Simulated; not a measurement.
# Rh4Lu4Ge4, r2SCAN with spin-orbit coupling: a self-consistent calculation at fixed positions

Program: an electronic-structure code (development build), plane waves with its own PAW datasets. The cell is a known structure type with other elements put in, at an estimated volume. It was generated, and needn't be a real material.

## Input

Lengths are in Å, energies in eV and positions fractional. Keys for the starting density, mixing and convergence are left out.

```yaml
crystal:
  lattice:
    - [6.867643, 0.0, 0.0]
    - [0.0, 4.255455, 0.0]
    - [0.0, 0.0, 7.559437]
  atoms:
    - { symbol: Rh, position: [0.165, 0.25, 0.564] }
    - { symbol: Rh, position: [0.335, 0.75, 0.064] }
    - { symbol: Rh, position: [0.665, 0.25, 0.936] }
    - { symbol: Rh, position: [0.835, 0.75, 0.436] }
    - { symbol: Lu, position: [0.506, 0.25, 0.308] }
    - { symbol: Lu, position: [0.994, 0.75, 0.808] }
    - { symbol: Lu, position: [0.006, 0.25, 0.192] }
    - { symbol: Lu, position: [0.494, 0.75, 0.692] }
    - { symbol: Ge, position: [0.789, 0.25, 0.601] }
    - { symbol: Ge, position: [0.711, 0.75, 0.101] }
    - { symbol: Ge, position: [0.289, 0.25, 0.899] }
    - { symbol: Ge, position: [0.211, 0.75, 0.399] }
kpoints:
  mp_grid: { grid: [3, 4, 3], shift: [0.5, 0.5, 0.0] }
magnetization:
  noncollinear: true
  spin_orbit: true
scf:
  occupations: { method: cold, width: 0.1809 }
hamiltonian:
  pseudopotentials: { kind: paw_fr }
  xc: r2scan
basis:
  ecutwfc: 500
```

## Result

- Free energy: -101722.1985 eV per cell, -8476.8499 eV per atom (its zero depends on the PAW datasets)
- Energy extrapolated to zero smearing: -101722.1997 eV per cell
- Valence electrons: 224
- k-points at the start of the run: 8
- Spin: spinor wavefunctions, with every site's spin moment under 0.01 μB

Electrons near each atom are the smooth valence density's integral over a sphere (radii in Å: Rh 1.40, Lu 1.40, Ge 1.40). The spheres may overlap, only waves up to 11 Å⁻¹ are summed, and the values aren't ionic charges.

| Atom | Electrons |
|---|---|
| Rh 1 | 16.42 |
| Rh 2 | 16.42 |
| Rh 3 | 16.42 |
| Rh 4 | 16.42 |
| Lu 5 | 22.86 |
| Lu 6 | 22.86 |
| Lu 7 | 22.86 |
| Lu 8 | 22.86 |
| Ge 9 | 13.27 |
| Ge 10 | 13.27 |
| Ge 11 | 13.27 |
| Ge 12 | 13.27 |

Long-wave Fourier components of the smooth valence density, as its integral over the cell times exp(-iG·r), in electrons:

| h k l | d, Å | Re | Im |
|---|---|---|---|
| 1 0 1 | 5.083 | -5.84 | 0.00 |
| 1 0 -1 | 5.083 | -5.84 | 0.00 |
| 0 0 2 | 3.780 | -9.60 | 0.00 |
| 0 1 1 | 3.708 | -26.3 | 0.00 |
| 0 1 -1 | 3.708 | 26.3 | 0.00 |
| 2 0 0 | 3.434 | 13.7 | 0.00 |
| 1 0 2 | 3.311 | 7.30 | 0.00 |
| 1 0 -2 | 3.311 | -7.30 | 0.00 |
| 1 1 1 | 3.263 | 3.78 | 0.00 |
| 1 1 -1 | 3.263 | 3.78 | 0.00 |
| 1 -1 1 | 3.263 | -3.78 | 0.00 |
| 1 -1 -1 | 3.263 | -3.78 | 0.00 |
| 2 0 1 | 3.126 | -0.81 | 0.00 |
| 2 0 -1 | 3.126 | 0.81 | 0.00 |

This state isn't known to be the ground state.
